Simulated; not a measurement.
# F12Fe2Rb4Na2, r2SCAN: a self-consistent calculation at fixed positions

Program: an electronic-structure code (development build), plane waves with its own PAW datasets. The cell is a crystal's, with a point defect. It was generated, and needn't be a real material.

## Input

Lengths are in Å, energies in eV and positions fractional. Keys for the starting density, mixing and convergence are left out.

```yaml
crystal:
  lattice:
    - [-4.386331, -0.109788, 4.229684]
    - [4.21183, -0.110322, 4.055183]
    - [-0.000533, 8.528661, -0.22011]
  atoms:
    - { symbol: F, position: [0.998762, 0.999407, 0.001], spin: 0.0 }
    - { symbol: Fe, position: [0.502305, 0.494062, 0.499015], spin: 4.0 }
    - { symbol: Fe, position: [0.269536, 0.725184, 0.501651], spin: 4.0 }
    - { symbol: F, position: [0.772048, 0.237928, 0.99889], spin: 0.0 }
    - { symbol: F, position: [0.999009, 0.001617, 0.226464], spin: 0.0 }
    - { symbol: F, position: [0.504605, 0.510782, 0.72686], spin: 0.0 }
    - { symbol: F, position: [0.221401, 0.774058, 0.99837], spin: 0.0 }
    - { symbol: F, position: [0.730123, 0.275351, 0.497025], spin: 0.0 }
    - { symbol: F, position: [0.00285, 0.00711, 0.773703], spin: 0.0 }
    - { symbol: F, position: [0.499231, 0.49683, 0.269549], spin: 0.0 }
    - { symbol: F, position: [0.226587, 0.232667, 0.002646], spin: 0.0 }
    - { symbol: F, position: [0.730272, 0.735437, 0.497482], spin: 0.0 }
    - { symbol: F, position: [0.273899, 0.26867, 0.50439], spin: 0.0 }
    - { symbol: F, position: [0.766204, 0.781174, 0.003497], spin: 0.0 }
    - { symbol: Rb, position: [0.997734, 0.492951, 0.251384], spin: 0.0 }
    - { symbol: Rb, position: [0.503158, 0.000126, 0.746066], spin: 0.0 }
    - { symbol: Rb, position: [0.998946, 0.49559, 0.752055], spin: 0.0 }
    - { symbol: Rb, position: [0.49425, 0.995865, 0.252026], spin: 0.0 }
    - { symbol: Na, position: [0.994264, 0.012467, 0.501312], spin: 0.0 }
    - { symbol: Na, position: [0.499569, 0.499432, 0.006411], spin: 0.0 }
kpoints:
  mp_grid: { grid: [3, 3, 2], shift: [0.0, 0.5, 0.5] }
magnetization:
  spin_polarized: true
scf:
  occupations: { method: gaussian, width: 0.0287 }
hamiltonian:
  pseudopotentials: { kind: paw }
  xc: r2scan
basis:
  ecutwfc: 500
```

## Result

- Free energy: -34779.9176 eV per cell, -1738.9959 eV per atom (its zero depends on the PAW datasets)
- Energy extrapolated to zero smearing: -34779.9176 eV per cell
- Valence electrons: 170
- k-points at the start of the run: 9
- Spin: collinear
- Total spin moment of the cell: about 4.0 μB

Electrons near each atom are the smooth valence density's integral over a sphere (radii in Å: F 0.96, Fe 1.40, Rb 1.40, Na 1.40). The spheres may overlap, only waves up to 11 Å⁻¹ are summed, and the values aren't ionic charges. The spin moments are the program's own, from other spheres that don't overlap.

| Atom | Electrons | Spin moment, μB |
|---|---|---|
| F 1 | 6.28 | -1.26 |
| Fe 2 | 16.58 | 3.21 |
| Fe 3 | 15.48 | 2.64 |
| F 4 | 6.62 | -0.26 |
| F 5 | 6.62 | -0.25 |
| F 6 | 6.73 | 0.07 |
| F 7 | 6.61 | -0.33 |
| F 8 | 6.76 | 0.04 |
| F 9 | 6.63 | -0.24 |
| F 10 | 6.73 | 0.06 |
| F 11 | 6.63 | -0.28 |
| F 12 | 6.74 | 0.05 |
| F 13 | 6.75 | 0.08 |
| F 14 | 6.62 | -0.31 |
| Rb 15 | 7.46 | 0.01 |
| Rb 16 | 7.46 | 0.01 |
| Rb 17 | 7.47 | 0.01 |
| Rb 18 | 7.47 | 0.01 |
| Na 19 | 8.50 | 0.00 |
| Na 20 | 8.42 | -0.01 |

Long-wave Fourier components of the smooth valence density, as its integral over the cell times exp(-iG·r), in electrons:

| h k l | d, Å | Re | Im |
|---|---|---|---|
| 0 0 1 | 8.520 | -16.3 | -0.47 |
| 1 0 0 | 6.086 | -8.44 | -6.80 |
| 0 1 0 | 5.840 | -8.89 | 5.82 |
| 1 0 -1 | 5.042 | 16.1 | 6.30 |
| 0 1 -1 | 4.905 | 16.0 | -6.75 |
| 1 0 1 | 4.867 | 16.4 | 7.11 |
| 0 1 1 | 4.733 | 15.3 | -5.88 |
| 1 -1 0 | 4.296 | 30.0 | 3.20 |
| 0 0 2 | 4.260 | 43.6 | -1.24 |
| 1 1 0 | 4.136 | 43.3 | -0.98 |
| 1 -1 1 | 3.839 | -0.65 | -2.70 |
| 1 -1 -1 | 3.833 | 0.42 | -1.40 |
| 1 1 -1 | 3.799 | -13.5 | -0.20 |
| 1 1 1 | 3.646 | -12.3 | -0.46 |

This state isn't known to be the ground state.
